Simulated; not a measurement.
# LuRh2Si2, r2SCAN: a self-consistent calculation at fixed positions

Program: an electronic-structure code (development build), plane waves with its own PAW datasets. The cell is a known structure type with other elements put in, then strained and with its atoms displaced. It was generated, and needn't be a real material.

## Input

Lengths are in Å, energies in eV and positions fractional. Keys for the starting density, mixing and convergence are left out.

```yaml
crystal:
  lattice:
    - [-0.014469, 4.059329, -0.000168]
    - [4.066049, -0.014469, -0.020353]
    - [2.05116, 2.02264, -5.056277]
  atoms:
    - { symbol: Lu, position: [0.990097, 0.971944, 0.00918] }
    - { symbol: Rh, position: [0.699012, 0.271516, 0.512452] }
    - { symbol: Rh, position: [0.207818, 0.753031, 0.503631] }
    - { symbol: Si, position: [0.365714, 0.388109, 0.234008] }
    - { symbol: Si, position: [0.607522, 0.639786, 0.768564] }
kpoints:
  mp_grid: { grid: [5, 5, 4], shift: [0.0, 0.5, 0.0] }
magnetization:
  spin_polarized: false
scf:
  occupations: { method: fermi_dirac }
  lower_state_search: "off"
hamiltonian:
  pseudopotentials: { kind: paw }
  xc: r2scan
basis:
  ecutwfc: 500
```

## Result

- Free energy: -28857.7816 eV per cell, -5771.5563 eV per atom (its zero depends on the PAW datasets)
- Energy extrapolated to zero smearing: -28857.7460 eV per cell
- Valence electrons: 67
- k-points at the start of the run: 51
- Spin: not polarised

Electrons near each atom are the smooth valence density's integral over a sphere (radii in Å: Lu 1.40, Rh 1.40, Si 1.40). The spheres may overlap, only waves up to 11 Å⁻¹ are summed, and the values aren't ionic charges.

| Atom | Electrons |
|---|---|
| Lu 1 | 22.78 |
| Rh 2 | 16.51 |
| Rh 3 | 16.52 |
| Si 4 | 3.79 |
| Si 5 | 3.88 |

Long-wave Fourier components of the smooth valence density, as its integral over the cell times exp(-iG·r), in electrons:

| h k l | d, Å | Re | Im |
|---|---|---|---|
| 0 0 1 | 5.046 | -6.73 | 0.22 |
| 0 1 1 | 3.784 | 18.5 | 2.30 |
| 1 0 1 | 3.766 | 16.5 | -0.14 |
| 1 0 0 | 3.766 | 15.9 | 0.76 |
| 0 1 0 | 3.758 | 15.0 | 3.73 |
| 1 -1 0 | 2.883 | -0.78 | -9.11 |
| 1 1 1 | 2.862 | -2.07 | -0.44 |
| 0 1 2 | 2.605 | 14.2 | 1.27 |
| 1 0 2 | 2.590 | 16.8 | -0.70 |
| 1 0 -1 | 2.590 | 17.2 | 2.27 |
| 0 1 -1 | 2.579 | 16.4 | 3.55 |
| 0 0 2 | 2.523 | 32.0 | -3.57 |
| 1 -1 -1 | 2.511 | 31.7 | 6.49 |
| 1 1 2 | 2.497 | 33.0 | 3.91 |

This state isn't known to be the ground state.
